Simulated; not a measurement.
# Ni2Ga4Nd2, PBE: a self-consistent calculation at fixed positions

Program: an electronic-structure code (development build), plane waves with its own PAW datasets. The cell matches entry 1523732 of the Crystallography Open Database, at 0.981 times its volume per atom.

## Input

Lengths are in Å, energies in eV and positions fractional. Keys for the starting density, mixing and convergence are left out.

```yaml
crystal:
  lattice:
    - [4.165507, 0.0, 0.0]
    - [2.082754, -8.726499, 0.0]
    - [0.0, 0.0, -4.10688]
  atoms:
    - { symbol: Ni, position: [0.416, 0.168, 0.5] }
    - { symbol: Ni, position: [0.584, 0.832, 0.5] }
    - { symbol: Ga, position: [0.0, 0.0, 0.5] }
    - { symbol: Nd, position: [0.136, 0.728, 0.0] }
    - { symbol: Nd, position: [0.864, 0.272, 0.0] }
    - { symbol: Ga, position: [0.288, 0.424, 0.5] }
    - { symbol: Ga, position: [0.712, 0.576, 0.5] }
    - { symbol: Ga, position: [0.5, 0.0, 0.0] }
kpoints:
  mp_grid: { grid: [5, 2, 5], shift: [0.5, 0.5, 0.0] }
magnetization:
  spin_polarized: false
scf:
  occupations: { method: fermi_dirac }
  lower_state_search: "off"
hamiltonian:
  pseudopotentials: { kind: paw }
  xc: pbe
basis:
  ecutwfc: 420
```

## Result

- Free energy: -41474.9044 eV per cell, -5184.3631 eV per atom (its zero depends on the PAW datasets)
- Energy extrapolated to zero smearing: -41474.2782 eV per cell
- Valence electrons: 116
- k-points at the start of the run: 15
- Spin: not polarised

Electrons near each atom are the smooth valence density's integral over a sphere (radii in Å: Ni 1.38, Ga 1.40, Nd 1.40). The spheres may overlap, only waves up to 11 Å⁻¹ are summed, and the values aren't ionic charges.

| Atom | Electrons |
|---|---|
| Ni 1 | 17.86 |
| Ni 2 | 17.86 |
| Ga 3 | 12.23 |
| Nd 4 | 11.61 |
| Nd 5 | 11.61 |
| Ga 6 | 12.33 |
| Ga 7 | 12.33 |
| Ga 8 | 12.26 |

Long-wave Fourier components of the smooth valence density, as its integral over the cell times exp(-iG·r), in electrons:

| h k l | d, Å | Re | Im |
|---|---|---|---|
| 0 1 0 | 8.726 | 16.4 | 0.00 |
| 0 2 0 | 4.363 | -0.44 | 0.00 |
| 0 0 1 | 4.107 | -33.8 | 0.00 |
| 1 0 0 | 4.052 | -19.8 | 0.00 |
| 1 1 0 | 4.052 | -19.8 | 0.00 |
| 0 1 1 | 3.716 | 1.03 | 0.00 |
| 0 1 -1 | 3.716 | 1.03 | 0.00 |
| 1 2 0 | 3.387 | 0.62 | 0.00 |
| 1 -1 0 | 3.387 | 0.62 | 0.00 |
| 0 2 1 | 2.990 | -8.88 | 0.00 |
| 0 2 -1 | 2.990 | -8.88 | 0.00 |
| 0 3 0 | 2.909 | -6.55 | 0.00 |
| 1 0 1 | 2.884 | 17.6 | 0.00 |
| 1 0 -1 | 2.884 | 17.6 | 0.00 |

This state isn't known to be the ground state.
